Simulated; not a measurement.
# Cd8, PBE with spin-orbit coupling: a self-consistent calculation at fixed positions

Program: an electronic-structure code (development build), plane waves with its own PAW datasets. The cell is strained, with displaced atoms. It was generated, and needn't be a real material.

## Input

Lengths are in Å, energies in eV and positions fractional. Keys for the starting density, mixing and convergence are left out.

```yaml
crystal:
  lattice:
    - [6.027275, -0.023636, 0.052202]
    - [2.993158, 5.230206, -0.028259]
    - [3.06286, -0.071005, 5.712424]
  atoms:
    - { symbol: Cd, position: [0.210929, 0.348242, 0.247439] }
    - { symbol: Cd, position: [0.21031, 0.866384, 0.236156] }
    - { symbol: Cd, position: [0.70919, 0.311258, 0.25353] }
    - { symbol: Cd, position: [0.717838, 0.82673, 0.268847] }
    - { symbol: Cd, position: [0.302444, 0.160197, 0.741503] }
    - { symbol: Cd, position: [0.312895, 0.669641, 0.734719] }
    - { symbol: Cd, position: [0.785521, 0.174352, 0.750381] }
    - { symbol: Cd, position: [0.822809, 0.649596, 0.747748] }
kpoints:
  mp_grid: { grid: [4, 4, 3], shift: [0.5, 0.5, 0.5] }
magnetization:
  noncollinear: true
  spin_orbit: true
scf:
  occupations: { method: fermi_dirac }
hamiltonian:
  pseudopotentials: { kind: paw_fr }
  xc: pbe
basis:
  ecutwfc: 420
```

## Result

- Free energy: -66057.1258 eV per cell, -8257.1407 eV per atom (its zero depends on the PAW datasets)
- Energy extrapolated to zero smearing: -66057.0944 eV per cell
- Valence electrons: 160
- k-points at the start of the run: 24
- Spin: spinor wavefunctions, with every site's spin moment under 0.01 μB

Electrons near each atom are the smooth valence density's integral over a sphere (radii in Å: Cd 1.40). The spheres may overlap, only waves up to 11 Å⁻¹ are summed, and the values aren't ionic charges.

| Atom | Electrons |
|---|---|
| Cd 1 | 18.72 |
| Cd 2 | 18.71 |
| Cd 3 | 18.73 |
| Cd 4 | 18.72 |
| Cd 5 | 18.72 |
| Cd 6 | 18.71 |
| Cd 7 | 18.71 |
| Cd 8 | 18.71 |

Long-wave Fourier components of the smooth valence density, as its integral over the cell times exp(-iG·r), in electrons:

| h k l | d, Å | Re | Im |
|---|---|---|---|
| 0 0 1 | 5.685 | -3.50 | 0.09 |
| 0 1 0 | 5.241 | 1.66 | -2.82 |
| 1 0 1 | 4.807 | 1.67 | -3.16 |
| 1 1 1 | 4.743 | 3.69 | -0.77 |
| 1 1 0 | 4.726 | -0.17 | 0.04 |
| 1 0 0 | 4.715 | -0.17 | 0.19 |
| 0 1 -1 | 3.894 | 1.49 | 2.59 |
| 0 1 1 | 3.814 | -0.57 | -5.19 |
| 1 0 2 | 3.109 | -10.1 | -0.45 |
| 1 1 2 | 3.071 | -1.76 | -4.91 |
| 1 1 -1 | 3.058 | 0.43 | -0.99 |
| 1 0 -1 | 3.035 | 1.46 | -0.39 |
| 2 1 1 | 3.013 | -0.47 | -1.41 |
| 1 -1 1 | 2.950 | 1.45 | -6.66 |

This state isn't known to be the ground state.
